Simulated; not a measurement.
# Sb16V8, r2SCAN: a self-consistent calculation at fixed positions

Program: an electronic-structure code (development build), plane waves with its own PAW datasets. The cell is strained, with displaced atoms. It was generated, and needn't be a real material.

## Input

Lengths are in Å, energies in eV and positions fractional. Keys for the starting density, mixing and convergence are left out.

```yaml
crystal:
  lattice:
    - [-3.328692, 9.990691, 2.828488]
    - [3.348653, 3.308443, 8.584671]
    - [3.339214, 3.346385, -2.872604]
  atoms:
    - { symbol: Sb, position: [0.252586, 0.063177, 0.474588] }
    - { symbol: Sb, position: [0.75406, 0.581567, 0.481137] }
    - { symbol: Sb, position: [0.739268, 0.092169, 0.999927] }
    - { symbol: Sb, position: [0.261859, 0.575264, 0.999664] }
    - { symbol: Sb, position: [0.906849, 0.164482, 0.414853] }
    - { symbol: Sb, position: [0.402036, 0.656987, 0.402046] }
    - { symbol: Sb, position: [0.406138, 0.174232, 0.937861] }
    - { symbol: Sb, position: [0.903295, 0.653522, 0.908827] }
    - { symbol: Sb, position: [0.76499, 0.40533, 0.026751] }
    - { symbol: Sb, position: [0.25878, 0.920187, 0.017814] }
    - { symbol: Sb, position: [0.260707, 0.422808, 0.487649] }
    - { symbol: Sb, position: [0.748805, 0.922186, 0.521629] }
    - { symbol: Sb, position: [0.09087, 0.317425, 0.050187] }
    - { symbol: Sb, position: [0.586921, 0.841825, 0.085918] }
    - { symbol: Sb, position: [0.59709, 0.323408, 0.579363] }
    - { symbol: Sb, position: [0.081852, 0.820275, 0.601984] }
    - { symbol: V, position: [0.995016, 0.131556, 0.863296] }
    - { symbol: V, position: [0.506429, 0.618897, 0.869124] }
    - { symbol: V, position: [0.514241, 0.117875, 0.372312] }
    - { symbol: V, position: [0.010366, 0.609729, 0.361559] }
    - { symbol: V, position: [0.003444, 0.390846, 0.616172] }
    - { symbol: V, position: [0.5142, 0.851193, 0.609991] }
    - { symbol: V, position: [0.498585, 0.379459, 0.106918] }
    - { symbol: V, position: [0.982918, 0.887168, 0.124822] }
kpoints:
  mp_grid: { grid: [2, 2, 4], shift: [0.5, 0.5, 0.5] }
magnetization:
  spin_polarized: false
scf:
  occupations: { method: fermi_dirac }
  lower_state_search: "off"
hamiltonian:
  pseudopotentials: { kind: paw }
  xc: r2scan
basis:
  ecutwfc: 500
```

## Result

- Free energy: -127322.2615 eV per cell, -5305.0942 eV per atom (its zero depends on the PAW datasets)
- Energy extrapolated to zero smearing: -127321.9702 eV per cell
- Valence electrons: 344
- k-points at the start of the run: 8
- Spin: not polarised

Electrons near each atom are the smooth valence density's integral over a sphere (radii in Å: Sb 1.40, V 1.40). The spheres may overlap, only waves up to 11 Å⁻¹ are summed, and the values aren't ionic charges.

| Atom | Electrons |
|---|---|
| Sb 1 | 13.11 |
| Sb 2 | 13.18 |
| Sb 3 | 13.18 |
| Sb 4 | 13.14 |
| Sb 5 | 13.14 |
| Sb 6 | 13.13 |
| Sb 7 | 13.10 |
| Sb 8 | 13.16 |
| Sb 9 | 13.15 |
| Sb 10 | 13.10 |
| Sb 11 | 13.14 |
| Sb 12 | 13.14 |
| Sb 13 | 13.15 |
| Sb 14 | 13.14 |
| Sb 15 | 13.15 |
| Sb 16 | 13.11 |
| V 17 | 12.11 |
| V 18 | 12.05 |
| V 19 | 12.10 |
| V 20 | 12.08 |
| V 21 | 12.13 |
| V 22 | 12.06 |
| V 23 | 12.23 |
| V 24 | 12.01 |

Long-wave Fourier components of the smooth valence density, as its integral over the cell times exp(-iG·r), in electrons:

| h k l | d, Å | Re | Im |
|---|---|---|---|
| 1 0 0 | 9.430 | -1.74 | 3.94 |
| 0 1 0 | 8.703 | -2.79 | -2.58 |
| 1 1 0 | 8.662 | 0.88 | 1.85 |
| 1 0 1 | 5.306 | -4.25 | 2.81 |
| 1 -1 0 | 5.302 | -3.92 | 5.68 |
| 0 0 1 | 5.301 | 2.46 | -5.19 |
| 2 1 0 | 5.275 | -3.03 | -5.05 |
| 0 1 -1 | 4.906 | 2.72 | -5.08 |
| 1 2 0 | 4.890 | 2.57 | -5.33 |
| 1 1 1 | 4.722 | 28.9 | -3.57 |
| 2 0 0 | 4.715 | 28.4 | 4.22 |
| 1 -1 1 | 4.360 | 2.99 | 2.83 |
| 0 2 0 | 4.351 | 5.59 | -2.61 |
| 1 1 -1 | 4.344 | -0.57 | -2.22 |

This state isn't known to be the ground state.
